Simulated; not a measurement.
# S2AgLa, B3LYP: a self-consistent calculation at fixed positions

Program: an electronic-structure code (development build), plane waves with its own PAW datasets. The cell is a known structure type with other elements put in, at an estimated volume. It was generated, and needn't be a real material.

## Input

Lengths are in Å, energies in eV and positions fractional. Keys for the starting density, mixing and convergence are left out.

```yaml
crystal:
  lattice:
    - [1.988633, 3.44441, 0.0]
    - [-1.988633, 3.44441, 0.0]
    - [0.0, 0.0, 6.496494]
  atoms:
    - { symbol: S, position: [0.3333, 0.3334, 0.776] }
    - { symbol: S, position: [0.6667, 0.6666, 0.2542] }
    - { symbol: Ag, position: [0.3333, 0.3334, 0.4126] }
    - { symbol: La, position: [0.0, 0.0, 0.0] }
kpoints:
  mp_grid: { grid: [3, 3, 2], shift: [0, 0, 0] }
magnetization:
  spin_polarized: false
scf:
  occupations: { method: fermi_dirac, width: 0.1098 }
hamiltonian:
  pseudopotentials: { kind: paw }
  xc: b3lyp
basis:
  ecutwfc: 420
```

## Result

The hybrid ran on the mesh above. Its free energy and density were then corrected to a 5×5×3 mesh, by adding the change that a BLYP run showed between the two meshes.

- Free energy: -15688.5870 eV per cell, -3922.1468 eV per atom (its zero depends on the PAW datasets)
- Valence electrons: 42
- k-points at the start of the run: 8
- Spin: not polarised

Electrons near each atom are the smooth valence density's integral over a sphere (radii in Å: S 1.32, Ag 1.40, La 1.40). The spheres may overlap, only waves up to 11 Å⁻¹ are summed, and the values aren't ionic charges.

| Atom | Electrons |
|---|---|
| S 1 | 5.61 |
| S 2 | 5.59 |
| Ag 3 | 18.22 |
| La 4 | 8.30 |

Long-wave Fourier components of the smooth valence density, as its integral over the cell times exp(-iG·r), in electrons:

| h k l | d, Å | Re | Im |
|---|---|---|---|
| 0 0 1 | 6.497 | -5.50 | -9.00 |
| 0 1 0 | 3.444 | -5.33 | -12.0 |
| 1 0 0 | 3.444 | -5.31 | -12.0 |
| 1 1 0 | 3.444 | -5.31 | 12.0 |
| 0 0 2 | 3.248 | 4.69 | 13.0 |
| 0 1 1 | 3.043 | 8.34 | 12.3 |
| 0 1 -1 | 3.043 | 10.4 | 5.63 |
| 1 0 1 | 3.043 | 8.33 | 12.3 |
| 1 0 -1 | 3.043 | 10.4 | 5.64 |
| 1 1 1 | 3.043 | 10.4 | -5.64 |
| 1 1 -1 | 3.043 | 8.33 | -12.3 |
| 0 1 2 | 2.363 | 10.2 | -9.00 |
| 0 1 -2 | 2.363 | -6.82 | 0.77 |
| 1 0 2 | 2.363 | 10.2 | -9.00 |

This state isn't known to be the ground state.
